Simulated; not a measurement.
# TaMo, HSE06: a self-consistent calculation at fixed positions

Program: an electronic-structure code (development build), plane waves with its own PAW datasets. The cell is a known structure type with other elements put in, at an estimated volume. It was generated, and needn't be a real material.

## Input

Lengths are in Å, energies in eV and positions fractional. Keys for the starting density, mixing and convergence are left out.

```yaml
crystal:
  lattice:
    - [0.0, 2.466286, 2.466286]
    - [2.466286, 0.0, 2.466286]
    - [2.466286, 2.466286, 0.0]
  atoms:
    - { symbol: Ta, position: [0.0, 0.0, 0.0] }
    - { symbol: Mo, position: [0.5, 0.5, 0.5] }
kpoints:
  mp_grid: { grid: [4, 4, 4], shift: [0, 0, 0] }
magnetization:
  spin_polarized: false
scf:
  occupations: { method: fermi_dirac }
hamiltonian:
  pseudopotentials: { kind: paw }
  xc: hse06
basis:
  ecutwfc: 420
```

## Result

The hybrid ran on the mesh above. Its free energy and density were then corrected to a 6×6×6 mesh, by adding the change that a PBE run showed between the two meshes.

- Free energy: -14887.3714 eV per cell, -7443.6857 eV per atom (its zero depends on the PAW datasets)
- Valence electrons: 27
- k-points at the start of the run: 8
- Spin: not polarised

Electrons near each atom are the smooth valence density's integral over a sphere (radii in Å: Ta 1.40, Mo 1.40). The spheres may overlap, only waves up to 11 Å⁻¹ are summed, and the values aren't ionic charges.

| Atom | Electrons |
|---|---|
| Ta 1 | 12.05 |
| Mo 2 | 13.56 |

Long-wave Fourier components of the smooth valence density, as the integral over the cell of the density times exp(-iG·r), in electrons:

| h k l | d, Å | Re | Im |
|---|---|---|---|
| 0 0 1 | 2.848 | -1.15 | 0.00 |
| 0 1 0 | 2.848 | -1.15 | 0.00 |
| 1 0 0 | 2.848 | -1.15 | 0.00 |
| 1 1 1 | 2.848 | -1.15 | 0.00 |
| 0 1 1 | 2.466 | 11.1 | 0.00 |
| 1 0 1 | 2.466 | 11.1 | 0.00 |
| 1 1 0 | 2.466 | 11.1 | 0.00 |
| 0 1 -1 | 1.744 | 5.74 | 0.00 |
| 1 0 -1 | 1.744 | 5.74 | 0.00 |
| 1 1 2 | 1.744 | 5.74 | 0.00 |
| 1 -1 0 | 1.744 | 5.74 | 0.00 |
| 1 2 1 | 1.744 | 5.74 | 0.00 |
| 2 1 1 | 1.744 | 5.74 | 0.00 |
| 0 1 2 | 1.487 | -0.65 | 0.00 |

This state isn't known to be the ground state.
